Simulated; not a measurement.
# H6As8, PBE: a self-consistent calculation at fixed positions

Program: an electronic-structure code (development build), plane waves with its own PAW datasets. The cell is a known structure type with other elements put in, then strained and with its atoms displaced. It was generated, and needn't be a real material.

## Input

Lengths are in Å, energies in eV and positions fractional. Keys for the starting density, mixing and convergence are left out.

```yaml
crystal:
  lattice:
    - [-5.86024, 0.168401, 2.254148]
    - [0.1071, 0.036176, 4.77054]
    - [-0.129233, 7.204218, 2.439127]
  atoms:
    - { symbol: H, position: [0.439094, 0.194857, 0.154057] }
    - { symbol: H, position: [0.516709, 0.823868, 0.825598] }
    - { symbol: H, position: [0.974737, 0.993854, 0.681072] }
    - { symbol: H, position: [0.01986, 0.556769, 0.337188] }
    - { symbol: As, position: [0.862141, 0.764916, 0.014813] }
    - { symbol: As, position: [0.17907, 0.713518, 0.993923] }
    - { symbol: As, position: [0.663123, 0.964644, 0.488206] }
    - { symbol: As, position: [0.302921, 0.119636, 0.513813] }
    - { symbol: As, position: [0.379061, 0.451701, 0.845596] }
    - { symbol: As, position: [0.647163, 0.622882, 0.170712] }
    - { symbol: As, position: [0.191166, 0.983609, 0.356531] }
    - { symbol: As, position: [0.762159, 0.517386, 0.672506] }
    - { symbol: H, position: [0.050548, 0.262096, 0.02369] }
    - { symbol: H, position: [0.501252, 0.503364, 0.491046] }
kpoints:
  mp_grid: { grid: [3, 4, 3], shift: [0.0, 0.0, 0.0] }
magnetization:
  spin_polarized: false
scf:
  occupations: { method: fermi_dirac }
  lower_state_search: "off"
hamiltonian:
  pseudopotentials: { kind: paw }
  xc: pbe
basis:
  ecutwfc: 420
```

## Result

- Free energy: -38918.8953 eV per cell, -2779.9211 eV per atom (its zero depends on the PAW datasets)
- Energy extrapolated to zero smearing: -38918.8074 eV per cell
- Valence electrons: 126
- k-points at the start of the run: 19
- Spin: not polarised

Electrons near each atom are the smooth valence density's integral over a sphere (radii in Å: H 0.66, As 1.40). The spheres may overlap, only waves up to 11 Å⁻¹ are summed, and the values aren't ionic charges.

| Atom | Electrons |
|---|---|
| H 1 | 0.51 |
| H 2 | 0.52 |
| H 3 | 0.51 |
| H 4 | 0.50 |
| As 5 | 15.73 |
| As 6 | 15.22 |
| As 7 | 14.55 |
| As 8 | 15.14 |
| As 9 | 14.44 |
| As 10 | 14.89 |
| As 11 | 14.69 |
| As 12 | 14.16 |
| H 13 | 0.51 |
| H 14 | 0.52 |

Long-wave Fourier components of the smooth valence density, as its integral over the cell times exp(-iG·r), in electrons:

| h k l | d, Å | Re | Im |
|---|---|---|---|
| 0 0 1 | 7.178 | -0.54 | -0.06 |
| 1 0 0 | 5.904 | -8.65 | -1.26 |
| 1 0 1 | 4.679 | 10.3 | -3.83 |
| 1 0 -1 | 4.449 | 13.4 | 4.21 |
| 0 1 0 | 4.291 | -1.30 | 25.0 |
| 0 1 1 | 4.282 | -22.7 | 8.07 |
| 1 1 1 | 4.205 | 4.19 | 26.4 |
| 1 1 0 | 4.126 | -10.7 | -5.07 |
| 0 0 2 | 3.589 | 25.1 | 1.00 |
| 0 1 -1 | 3.281 | -38.9 | 43.5 |
| 1 1 2 | 3.276 | -33.3 | 40.2 |
| 0 1 2 | 3.269 | 33.6 | 25.7 |
| 1 1 -1 | 3.166 | 28.5 | 19.4 |
| 1 0 2 | 3.139 | 37.2 | -8.10 |

This state isn't known to be the ground state.
